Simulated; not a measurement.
# Gd4H8, PBE: a self-consistent calculation at fixed positions

Program: an electronic-structure code (development build), plane waves with its own PAW datasets. The cell is strained, with displaced atoms. It was generated, and needn't be a real material.

## Input

Lengths are in Å, energies in eV and positions fractional. Keys for the starting density, mixing and convergence are left out.

```yaml
crystal:
  lattice:
    - [-5.509377, 0.082812, 0.039713]
    - [-0.039713, -0.0877, 5.411533]
    - [-2.857357, 5.452362, 2.637924]
  atoms:
    - { symbol: Gd, position: [0.007912, 0.00295, 0.007685] }
    - { symbol: Gd, position: [0.522612, 0.494008, 0.986944] }
    - { symbol: Gd, position: [0.255765, 0.739581, 0.493751] }
    - { symbol: Gd, position: [0.749976, 0.241564, 0.509533] }
    - { symbol: H, position: [0.640188, 0.141273, 0.22835] }
    - { symbol: H, position: [0.13531, 0.625374, 0.24182] }
    - { symbol: H, position: [0.868267, 0.861059, 0.750999] }
    - { symbol: H, position: [0.371949, 0.394171, 0.74938] }
    - { symbol: H, position: [0.854683, 0.359497, 0.781689] }
    - { symbol: H, position: [0.380186, 0.881931, 0.753621] }
    - { symbol: H, position: [0.640225, 0.64578, 0.240861] }
    - { symbol: H, position: [0.111354, 0.130472, 0.235693] }
kpoints:
  mp_grid: { grid: [4, 4, 4], shift: [0.5, 0.5, 0.5] }
magnetization:
  spin_polarized: false
scf:
  occupations: { method: fermi_dirac }
  lower_state_search: "off"
hamiltonian:
  pseudopotentials: { kind: paw }
  xc: pbe
basis:
  ecutwfc: 420
```

## Result

- Free energy: -37434.9443 eV per cell, -3119.5787 eV per atom (its zero depends on the PAW datasets)
- Energy extrapolated to zero smearing: -37433.3500 eV per cell
- Valence electrons: 80
- k-points at the start of the run: 32
- Spin: not polarised

Electrons near each atom are the smooth valence density's integral over a sphere (radii in Å: Gd 1.40, H 0.66). The spheres may overlap, only waves up to 11 Å⁻¹ are summed, and the values aren't ionic charges.

| Atom | Electrons |
|---|---|
| Gd 1 | 15.82 |
| Gd 2 | 15.83 |
| Gd 3 | 15.78 |
| Gd 4 | 15.78 |
| H 5 | 0.67 |
| H 6 | 0.66 |
| H 7 | 0.67 |
| H 8 | 0.67 |
| H 9 | 0.69 |
| H 10 | 0.66 |
| H 11 | 0.67 |
| H 12 | 0.67 |

Long-wave Fourier components of the smooth valence density, as the integral over the cell of the density times exp(-iG·r), in electrons:

| h k l | d, Å | Re | Im |
|---|---|---|---|
| 0 0 1 | 5.451 | 0.52 | 0.80 |
| 1 0 1 | 4.977 | -0.83 | -0.63 |
| 0 1 0 | 4.910 | -0.20 | -0.75 |
| 1 0 0 | 4.856 | -0.39 | 1.59 |
| 0 1 1 | 4.784 | 1.56 | -2.79 |
| 1 1 1 | 3.889 | -0.02 | -2.69 |
| 1 -1 0 | 3.830 | -0.14 | -0.46 |
| 1 -1 1 | 3.201 | 44.1 | -3.87 |
| 1 1 0 | 3.168 | 44.1 | -0.98 |
| 1 1 2 | 3.163 | 44.0 | -0.72 |
| 1 0 2 | 3.077 | 1.49 | -1.81 |
| 1 -1 -1 | 3.070 | 42.1 | -4.00 |
| 0 1 -1 | 3.063 | -0.88 | 0.55 |
| 1 0 -1 | 2.991 | 1.73 | 2.71 |

This state isn't known to be the ground state. Spin polarisation was switched off, and a magnetic state may lie much lower.
